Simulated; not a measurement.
# Hg4Rh4Tb4, PBE: a self-consistent calculation at fixed positions

Program: an electronic-structure code (development build), plane waves with its own PAW datasets. The cell is a known structure type with other elements put in, at an estimated volume. It was generated, and needn't be a real material.

## Input

Lengths are in Å, energies in eV and positions fractional. Keys for the starting density, mixing and convergence are left out.

```yaml
crystal:
  lattice:
    - [7.271435, 0.0, 0.0]
    - [0.0, 4.514593, 0.0]
    - [0.0, 0.0, 7.868344]
  atoms:
    - { symbol: Hg, position: [0.8368, 0.25, 0.5688] }
    - { symbol: Hg, position: [0.6632, 0.75, 0.0688] }
    - { symbol: Hg, position: [0.3368, 0.25, 0.9312] }
    - { symbol: Hg, position: [0.1632, 0.75, 0.4312] }
    - { symbol: Rh, position: [0.219, 0.25, 0.6166] }
    - { symbol: Rh, position: [0.281, 0.75, 0.1166] }
    - { symbol: Rh, position: [0.719, 0.25, 0.8834] }
    - { symbol: Rh, position: [0.781, 0.75, 0.3834] }
    - { symbol: Tb, position: [0.0, 0.25, 0.1913] }
    - { symbol: Tb, position: [0.5, 0.75, 0.6913] }
    - { symbol: Tb, position: [0.5, 0.25, 0.3087] }
    - { symbol: Tb, position: [0.0, 0.75, 0.8087] }
kpoints:
  mp_grid: { grid: [3, 4, 3], shift: [0.0, 0.0, 0.0] }
magnetization:
  spin_polarized: false
scf:
  occupations: { method: fermi_dirac }
  lower_state_search: "off"
hamiltonian:
  pseudopotentials: { kind: paw }
  xc: pbe
basis:
  ecutwfc: 420
```

## Result

- Free energy: -120625.5649 eV per cell, -10052.1304 eV per atom (its zero depends on the PAW datasets)
- Energy extrapolated to zero smearing: -120623.8303 eV per cell
- Valence electrons: 224
- k-points at the start of the run: 12
- Spin: not polarised

Electrons near each atom are the smooth valence density's integral over a sphere (radii in Å: Hg 1.40, Rh 1.40, Tb 1.40). The spheres may overlap, only waves up to 11 Å⁻¹ are summed, and the values aren't ionic charges.

| Atom | Electrons |
|---|---|
| Hg 1 | 18.81 |
| Hg 2 | 18.81 |
| Hg 3 | 18.81 |
| Hg 4 | 18.81 |
| Rh 5 | 16.27 |
| Rh 6 | 16.27 |
| Rh 7 | 16.27 |
| Rh 8 | 16.27 |
| Tb 9 | 16.84 |
| Tb 10 | 16.84 |
| Tb 11 | 16.84 |
| Tb 12 | 16.84 |

Long-wave Fourier components of the smooth valence density, as its integral over the cell times exp(-iG·r), in electrons:

| h k l | d, Å | Re | Im |
|---|---|---|---|
| 1 0 1 | 5.340 | -17.7 | 0.00 |
| 1 0 -1 | 5.340 | -17.7 | 0.00 |
| 0 0 2 | 3.934 | 3.30 | 0.00 |
| 0 1 1 | 3.916 | 8.10 | 0.00 |
| 0 1 -1 | 3.916 | -8.10 | 0.00 |
| 2 0 0 | 3.636 | -19.4 | 0.00 |
| 1 0 2 | 3.460 | -10.6 | 0.00 |
| 1 0 -2 | 3.460 | 10.6 | 0.00 |
| 1 1 1 | 3.448 | -8.21 | 0.00 |
| 1 1 -1 | 3.448 | -8.21 | 0.00 |
| 1 -1 1 | 3.448 | 8.21 | 0.00 |
| 1 -1 -1 | 3.448 | 8.21 | 0.00 |
| 2 0 1 | 3.300 | -8.28 | 0.00 |
| 2 0 -1 | 3.300 | 8.28 | 0.00 |

This state isn't known to be the ground state.
